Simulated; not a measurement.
# YAuIn, a composed functional: a self-consistent calculation at fixed positions

Program: an electronic-structure code (development build), plane waves with its own PAW datasets. The cell is a crystal's, with a point defect. It was generated, and needn't be a real material.

## Input

Lengths are in Å, energies in eV and positions fractional. Keys for the starting density, mixing and convergence are left out.

```yaml
crystal:
  lattice:
    - [0.024322, 3.379682, 3.379457]
    - [3.34968, 0.042385, 3.361394]
    - [3.379339, 3.391277, 0.012726]
  atoms:
    - { symbol: "Y", position: [0.515218, 0.506067, 0.498032] }
    - { symbol: Au, position: [0.756831, 0.789726, 0.74846] }
    - { symbol: In, position: [0.992229, 0.912467, 0.051959] }
kpoints:
  mp_grid: { grid: [5, 5, 5], shift: [0.0, 0.5, 0.5] }
magnetization:
  spin_polarized: false
scf:
  occupations: { method: methfessel_paxton, width: 0.0662 }
  lower_state_search: "off"
hamiltonian:
  pseudopotentials: { kind: paw }
  xc: { exchange: r2scan, correlation: pbesol }
basis:
  ecutwfc: 500
```

## Result

- Free energy: -22666.5286 eV per cell, -7555.5095 eV per atom (its zero depends on the PAW datasets)
- Energy extrapolated to zero smearing: -22666.5285 eV per cell
- Valence electrons: 43
- k-points at the start of the run: 63
- Spin: not polarised

Electrons near each atom are the smooth valence density's integral over a sphere (radii in Å: Y 1.40, Au 1.40, In 1.40). The spheres may overlap, only waves up to 11 Å⁻¹ are summed, and the values aren't ionic charges.

| Atom | Electrons |
|---|---|
| Y 1 | 8.86 |
| Au 2 | 18.09 |
| In 3 | 11.60 |

Long-wave Fourier components of the smooth valence density, as its integral over the cell times exp(-iG·r), in electrons:

| h k l | d, Å | Re | Im |
|---|---|---|---|
| 1 1 1 | 3.910 | -1.78 | -10.3 |
| 0 0 1 | 3.891 | 1.86 | 11.1 |
| 1 0 0 | 3.873 | 3.10 | 15.2 |
| 0 1 0 | 3.845 | 4.68 | 18.7 |
| 1 1 0 | 3.364 | 0.32 | 7.62 |
| 1 0 1 | 3.364 | 0.96 | -2.35 |
| 0 1 1 | 3.352 | 1.45 | 4.75 |
| 1 1 2 | 2.394 | 18.6 | -3.22 |
| 2 1 1 | 2.390 | 18.0 | -1.89 |
| 1 0 -1 | 2.377 | 18.3 | 1.28 |
| 1 2 1 | 2.372 | 15.6 | -0.85 |
| 0 1 -1 | 2.368 | 16.3 | 2.06 |
| 1 -1 0 | 2.356 | 17.7 | -1.22 |
| 2 1 2 | 2.042 | 4.17 | 7.43 |

This state isn't known to be the ground state.
